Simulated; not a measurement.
# F6MnRb2K, PBE +U: a self-consistent calculation at fixed positions

Program: an electronic-structure code (development build), plane waves with its own PAW datasets. The cell is a known structure type with other elements put in, then strained and with its atoms displaced. It was generated, and needn't be a real material.

## Input

Lengths are in Å, energies in eV and positions fractional. Keys for the starting density, mixing and convergence are left out.

```yaml
crystal:
  lattice:
    - [-0.024756, 6.172761, -0.080837]
    - [6.137317, -0.024756, -0.012901]
    - [3.065725, 3.133178, -4.30614]
  atoms:
    - { symbol: F, position: [0.227991, 0.232961, 0.526555] }
    - { symbol: F, position: [0.773841, 0.777311, 0.450721] }
    - { symbol: Mn, position: [0.995429, 0.00931, 0.001404] }
    - { symbol: Rb, position: [0.753021, 0.253313, 0.496799] }
    - { symbol: Rb, position: [0.248656, 0.754865, 0.492993] }
    - { symbol: F, position: [0.227396, 0.215154, 0.001003] }
    - { symbol: F, position: [0.239711, 0.788651, 0.983349] }
    - { symbol: F, position: [0.767821, 0.78151, 0.004499] }
    - { symbol: F, position: [0.784089, 0.219621, 0.997354] }
    - { symbol: K, position: [0.504303, 0.505405, 0.989177] }
kpoints:
  mp_grid: { grid: [4, 4, 4], shift: [0.5, 0.5, 0.0] }
magnetization:
  spin_polarized: true
scf:
  occupations: { method: fermi_dirac }
hamiltonian:
  pseudopotentials: { kind: paw }
  xc: pbe
  hubbard:
    projectors: all-electron-ortho-atomic
    sites:
      - { species: Mn, l: d, u_eff: 6.87 }
      - { species: F, l: p, u_eff: 0.0 }
    v: [{ species: [Mn, F], l: [d, p], v: 0.67, r_cut: 2.212 }]
basis:
  ecutwfc: 420
```

## Result

- Free energy: -16828.9859 eV per cell, -1682.8986 eV per atom (its zero depends on the PAW datasets)
- Energy extrapolated to zero smearing: -16828.9858 eV per cell
- Valence electrons: 84
- k-points at the start of the run: 32
- Spin: collinear
- Total spin moment of the cell: about 4.0 μB

Electrons near each atom are the smooth valence density's integral over a sphere (radii in Å: F 0.96, Mn 1.40, Rb 1.40, K 1.40). The spheres may overlap, only waves up to 11 Å⁻¹ are summed, and the values aren't ionic charges. The spin moments are the program's own, from other spheres that don't overlap.

| Atom | Electrons | Spin moment, μB |
|---|---|---|
| F 1 | 6.74 | 0.05 |
| F 2 | 6.76 | 0.07 |
| Mn 3 | 15.06 | 3.30 |
| Rb 4 | 7.46 | 0.00 |
| Rb 5 | 7.46 | 0.00 |
| F 6 | 6.73 | -0.01 |
| F 7 | 6.70 | -0.02 |
| F 8 | 6.71 | -0.02 |
| F 9 | 6.75 | 0.00 |
| K 10 | 8.06 | 0.00 |

Long-wave Fourier components of the smooth valence density, as its integral over the cell times exp(-iG·r), in electrons:

| h k l | d, Å | Re | Im |
|---|---|---|---|
| 1 0 1 | 5.062 | 10.6 | -0.01 |
| 0 1 1 | 4.990 | 11.9 | -0.90 |
| 0 1 0 | 4.968 | 12.9 | -0.57 |
| 1 0 0 | 4.934 | 11.0 | 0.38 |
| 1 -1 0 | 4.369 | 20.2 | 1.82 |
| 1 1 1 | 4.334 | 20.1 | -0.61 |
| 0 0 1 | 4.258 | 19.5 | -0.37 |
| 2 0 1 | 3.085 | 14.0 | 2.24 |
| 1 -1 1 | 3.074 | 14.0 | 0.31 |
| 1 1 2 | 3.072 | 13.7 | -0.64 |
| 0 2 1 | 3.069 | 14.7 | -1.50 |
| 1 -1 -1 | 3.026 | 13.4 | 2.44 |
| 1 1 0 | 3.004 | 13.4 | -1.85 |
| 2 -1 1 | 2.648 | 1.38 | 1.24 |

This state isn't known to be the ground state.
